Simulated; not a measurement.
# Li4Be2Si2O8B, r2SCAN: a self-consistent calculation at fixed positions

Program: an electronic-structure code (development build), plane waves with its own PAW datasets. The cell is a crystal's, with a point defect. It was generated, and needn't be a real material.

## Input

Lengths are in Å, energies in eV and positions fractional. Keys for the starting density, mixing and convergence are left out.

```yaml
crystal:
  lattice:
    - [4.775891, -0.049068, 0.002907]
    - [-0.051899, 5.070398, -0.008269]
    - [-0.032226, -0.009869, 6.274391]
  atoms:
    - { symbol: Li, position: [0.005192, 0.163256, 0.56238] }
    - { symbol: Li, position: [0.50141, 0.84271, 0.055036] }
    - { symbol: Li, position: [0.502628, 0.318375, 0.731857] }
    - { symbol: Li, position: [0.000495, 0.674862, 0.241694] }
    - { symbol: Be, position: [0.510852, 0.331686, 0.24098] }
    - { symbol: Be, position: [0.022653, 0.671172, 0.749069] }
    - { symbol: Si, position: [0.990671, 0.16575, 0.002546] }
    - { symbol: Si, position: [0.499673, 0.819174, 0.489288] }
    - { symbol: O, position: [0.351869, 0.158552, 0.052083] }
    - { symbol: O, position: [0.848387, 0.844528, 0.542707] }
    - { symbol: O, position: [0.422503, 0.149884, 0.45763] }
    - { symbol: O, position: [0.920879, 0.852798, 0.956137] }
    - { symbol: O, position: [0.40623, 0.652289, 0.231631] }
    - { symbol: O, position: [0.923567, 0.352154, 0.740502] }
    - { symbol: O, position: [0.851931, 0.346396, 0.203743] }
    - { symbol: O, position: [0.342839, 0.663607, 0.710335] }
    - { symbol: B, position: [0.762634, 0.505648, 0.967621] }
kpoints:
  mp_grid: { grid: [4, 4, 3], shift: [0.0, 0.5, 0.5] }
magnetization:
  spin_polarized: false
scf:
  occupations: { method: fermi_dirac }
  lower_state_search: "off"
hamiltonian:
  pseudopotentials: { kind: paw }
  xc: r2scan
total_charge: -1
basis:
  ecutwfc: 500
```

## Result

- Free energy: -6990.6343 eV per cell, -411.2138 eV per atom (its zero depends on the PAW datasets)
- Energy extrapolated to zero smearing: -6990.5892 eV per cell
- Valence electrons: 76
- k-points at the start of the run: 24
- Spin: not polarised

Electrons near each atom are the smooth valence density's integral over a sphere (radii in Å: Li 1.40, Be 1.31, Si 1.40, O 0.95, B 1.15). The spheres may overlap, only waves up to 11 Å⁻¹ are summed, and the values aren't ionic charges.

| Atom | Electrons |
|---|---|
| Li 1 | 5.18 |
| Li 2 | 5.34 |
| Li 3 | 3.68 |
| Li 4 | 3.85 |
| Be 5 | 4.08 |
| Be 6 | 4.34 |
| Si 7 | 5.95 |
| Si 8 | 5.40 |
| O 9 | 5.89 |
| O 10 | 5.88 |
| O 11 | 5.86 |
| O 12 | 5.93 |
| O 13 | 5.85 |
| O 14 | 5.90 |
| O 15 | 5.94 |
| O 16 | 5.86 |
| B 17 | 3.11 |

Long-wave Fourier components of the smooth valence density, as its integral over the cell times exp(-iG·r), in electrons:

| h k l | d, Å | Re | Im |
|---|---|---|---|
| 0 0 1 | 6.274 | 3.03 | 0.29 |
| 0 1 0 | 5.070 | -0.73 | 0.19 |
| 1 0 0 | 4.775 | 0.38 | 1.59 |
| 0 1 -1 | 3.950 | -1.09 | -0.63 |
| 0 1 1 | 3.937 | -3.16 | -1.45 |
| 1 0 -1 | 3.808 | 4.29 | -5.78 |
| 1 0 1 | 3.792 | 1.88 | 6.75 |
| 1 -1 0 | 3.512 | -1.15 | -0.59 |
| 1 1 0 | 3.441 | 0.10 | -2.06 |
| 0 0 2 | 3.137 | 0.30 | -9.36 |
| 1 -1 -1 | 3.066 | 3.18 | -5.38 |
| 1 -1 1 | 3.063 | -3.08 | -1.09 |
| 1 1 -1 | 3.024 | 3.24 | -6.41 |
| 1 1 1 | 3.010 | -2.03 | -1.57 |

This state isn't known to be the ground state.
